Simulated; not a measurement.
# Ru3TmAl2, r2SCAN: a self-consistent calculation at fixed positions

Program: an electronic-structure code (development build), plane waves with its own PAW datasets. The cell is a known structure type with other elements put in, at an estimated volume. It was generated, and needn't be a real material.

## Input

Lengths are in Å, energies in eV and positions fractional. Keys for the starting density, mixing and convergence are left out.

```yaml
crystal:
  lattice:
    - [2.93937523, 5.09114231, 0.0]
    - [-2.93937523, 5.09114231, 0.0]
    - [0.0, 0.0, 3.2424089]
  atoms:
    - { symbol: Ru, position: [0.5, 0.5, 0.5] }
    - { symbol: Ru, position: [0.5, 0.0, 0.5] }
    - { symbol: Ru, position: [0.0, 0.5, 0.5] }
    - { symbol: Tm, position: [0.0, 0.0, 0.0] }
    - { symbol: Al, position: [0.3333, 0.3334, 0.0] }
    - { symbol: Al, position: [0.6666, 0.6667, 0.0] }
kpoints:
  mp_grid: { grid: [4, 4, 6], shift: [0.0, 0.0, 0.0] }
magnetization:
  spin_polarized: false
scf:
  occupations: { method: fermi_dirac }
  lower_state_search: standard
hamiltonian:
  pseudopotentials: { kind: paw }
  xc: r2scan
basis:
  ecutwfc: 500
```

## Result

- Free energy: -31675.7718 eV per cell, -5279.2953 eV per atom (its zero depends on the PAW datasets)
- Energy extrapolated to zero smearing: -31675.5460 eV per cell
- Valence electrons: 77
- k-points at the start of the run: 28
- Spin: not polarised

Electrons near each atom are the smooth valence density's integral over a sphere (radii in Å: Ru 1.40, Tm 1.40, Al 1.40). The spheres may overlap, only waves up to 11 Å⁻¹ are summed, and the values aren't ionic charges.

| Atom | Electrons |
|---|---|
| Ru 1 | 15.41 |
| Ru 2 | 15.42 |
| Ru 3 | 15.42 |
| Tm 4 | 20.78 |
| Al 5 | 3.30 |
| Al 6 | 3.30 |

Long-wave Fourier components of the smooth valence density, as its integral over the cell times exp(-iG·r), in electrons:

| h k l | d, Å | Re | Im |
|---|---|---|---|
| 0 1 0 | 5.091 | 4.52 | 0.00 |
| 1 0 0 | 5.091 | 4.52 | 0.00 |
| 1 1 0 | 5.091 | 4.52 | 0.00 |
| 0 0 1 | 3.242 | -13.2 | 0.00 |
| 1 -1 0 | 2.939 | 6.93 | 0.00 |
| 1 2 0 | 2.939 | 6.93 | 0.00 |
| 2 1 0 | 2.939 | 6.93 | 0.00 |
| 0 1 1 | 2.735 | 23.4 | 0.00 |
| 0 1 -1 | 2.735 | 23.4 | 0.00 |
| 1 0 1 | 2.735 | 23.4 | 0.00 |
| 1 0 -1 | 2.735 | 23.4 | 0.00 |
| 1 1 1 | 2.735 | 23.4 | 0.00 |
| 1 1 -1 | 2.735 | 23.4 | 0.00 |
| 0 2 0 | 2.546 | 38.3 | 0.00 |

This state isn't known to be the ground state.
